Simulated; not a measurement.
# Bi2V6, PBE: a self-consistent calculation at fixed positions

Program: an electronic-structure code (development build), plane waves with its own PAW datasets. The cell is a known structure type with other elements put in, then strained and with its atoms displaced. It was generated, and needn't be a real material.

## Input

Lengths are in Å, energies in eV and positions fractional. Keys for the starting density, mixing and convergence are left out.

```yaml
crystal:
  lattice:
    - [5.019549, -0.010179, 0.057723]
    - [-0.010179, 4.809869, 0.032991]
    - [0.057723, 0.032991, 4.924426]
  atoms:
    - { symbol: Bi, position: [0.0022, 0.007299, 0.006414] }
    - { symbol: Bi, position: [0.504344, 0.503769, 0.499533] }
    - { symbol: V, position: [0.261927, 0.014083, 0.4969] }
    - { symbol: V, position: [0.501346, 0.757079, 0.993039] }
    - { symbol: V, position: [0.748077, 0.001319, 0.507213] }
    - { symbol: V, position: [0.494763, 0.245019, 0.995107] }
    - { symbol: V, position: [0.993426, 0.503614, 0.749569] }
    - { symbol: V, position: [0.998125, 0.502474, 0.249056] }
kpoints:
  mp_grid: { grid: [4, 4, 4], shift: [0.0, 0.5, 0.0] }
magnetization:
  spin_polarized: false
scf:
  occupations: { method: methfessel_paxton, width: 0.2606 }
  lower_state_search: "off"
hamiltonian:
  pseudopotentials: { kind: paw }
  xc: pbe
basis:
  ecutwfc: 420
```

## Result

- Free energy: -42265.8433 eV per cell, -5283.2304 eV per atom (its zero depends on the PAW datasets)
- Energy extrapolated to zero smearing: -42265.8532 eV per cell
- Valence electrons: 108
- k-points at the start of the run: 32
- Spin: not polarised

Electrons near each atom are the smooth valence density's integral over a sphere (radii in Å: Bi 1.40, V 1.40). The spheres may overlap, only waves up to 11 Å⁻¹ are summed, and the values aren't ionic charges.

| Atom | Electrons |
|---|---|
| Bi 1 | 13.38 |
| Bi 2 | 13.39 |
| V 3 | 12.49 |
| V 4 | 12.52 |
| V 5 | 12.50 |
| V 6 | 12.54 |
| V 7 | 12.48 |
| V 8 | 12.50 |

Long-wave Fourier components of the smooth valence density, as its integral over the cell times exp(-iG·r), in electrons:

| h k l | d, Å | Re | Im |
|---|---|---|---|
| 1 0 0 | 5.019 | -0.96 | 0.50 |
| 0 0 1 | 4.923 | 0.02 | 0.60 |
| 0 1 0 | 4.809 | 0.78 | -0.89 |
| 1 0 1 | 3.556 | -0.28 | -1.69 |
| 1 -1 0 | 3.480 | -0.72 | -0.60 |
| 1 0 -1 | 3.474 | 1.39 | 0.42 |
| 1 1 0 | 3.465 | -3.05 | -1.04 |
| 0 1 1 | 3.464 | 0.12 | 0.19 |
| 0 1 -1 | 3.417 | 0.49 | 0.32 |
| 1 1 1 | 2.869 | 0.11 | -0.50 |
| 1 -1 1 | 2.850 | -0.59 | -0.07 |
| 1 -1 -1 | 2.833 | 0.06 | 0.59 |
| 1 1 -1 | 2.800 | 0.62 | 0.16 |
| 2 0 0 | 2.509 | 27.2 | 1.53 |

This state isn't known to be the ground state.
